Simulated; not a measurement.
# Si2ThOs2, a composed functional: a self-consistent calculation at fixed positions

Program: an electronic-structure code (development build), plane waves with its own PAW datasets. The cell is strained, with displaced atoms. It was generated, and needn't be a real material.

## Input

Lengths are in Å, energies in eV and positions fractional. Keys for the starting density, mixing and convergence are left out.

```yaml
crystal:
  lattice:
    - [0.109683, 4.222883, -0.001365]
    - [4.160141, 0.109683, 0.039194]
    - [2.089027, 2.167881, -4.907171]
  atoms:
    - { symbol: Si, position: [0.365229, 0.371044, 0.250425], spin: 0.0 }
    - { symbol: Si, position: [0.628028, 0.600815, 0.759128], spin: 0.0 }
    - { symbol: Th, position: [0.980615, 0.990889, 0.003144], spin: 0.0 }
    - { symbol: Os, position: [0.761074, 0.252828, 0.491451], spin: 2.0 }
    - { symbol: Os, position: [0.241405, 0.737006, 0.506176], spin: 2.0 }
kpoints:
  mp_grid: { grid: [3, 3, 2], shift: [0, 0, 0] }
magnetization:
  spin_polarized: true
scf:
  occupations: { method: gaussian, width: 0.2723 }
hamiltonian:
  pseudopotentials: { kind: paw }
  xc: { preset: r2scan0, exx: 0.087 }
basis:
  ecutwfc: 500
```

## Result

The hybrid ran on the mesh above. Its free energy and density were then corrected to a 5×5×4 mesh, by adding the change that an r2SCAN run showed between the two meshes.

- Free energy: -37317.7748 eV per cell, -7463.5550 eV per atom (its zero depends on the PAW datasets)
- Valence electrons: 52
- k-points at the start of the run: 10
- Spin: collinear, with every site's spin moment under 0.01 μB

Electrons near each atom are the smooth valence density's integral over a sphere (radii in Å: Si 1.40, Th 1.40, Os 1.40). The spheres may overlap, only waves up to 11 Å⁻¹ are summed, and the values aren't ionic charges.

| Atom | Electrons |
|---|---|
| Si 1 | 4.10 |
| Si 2 | 4.01 |
| Th 3 | 8.51 |
| Os 4 | 15.14 |
| Os 5 | 15.13 |

Long-wave Fourier components of the smooth valence density, as its integral over the cell times exp(-iG·r), in electrons:

| h k l | d, Å | Re | Im |
|---|---|---|---|
| 0 0 1 | 4.925 | -18.1 | -0.35 |
| 1 0 1 | 3.880 | 2.61 | 0.64 |
| 1 0 0 | 3.876 | 4.66 | 0.66 |
| 0 1 0 | 3.855 | 1.84 | 0.04 |
| 0 1 1 | 3.803 | 3.27 | 0.07 |
| 1 1 1 | 3.041 | -12.4 | 0.24 |
| 1 -1 0 | 2.886 | -12.2 | 0.79 |
| 1 1 0 | 2.602 | 18.0 | 0.84 |
| 0 1 -1 | 2.600 | 4.98 | 0.34 |
| 1 0 2 | 2.593 | 2.99 | 0.18 |
| 1 0 -1 | 2.589 | 1.87 | 0.45 |
| 1 1 2 | 2.573 | 17.8 | 0.94 |
| 0 1 2 | 2.553 | 4.03 | 0.09 |
| 1 -1 1 | 2.505 | 17.1 | -0.39 |

This state isn't known to be the ground state.
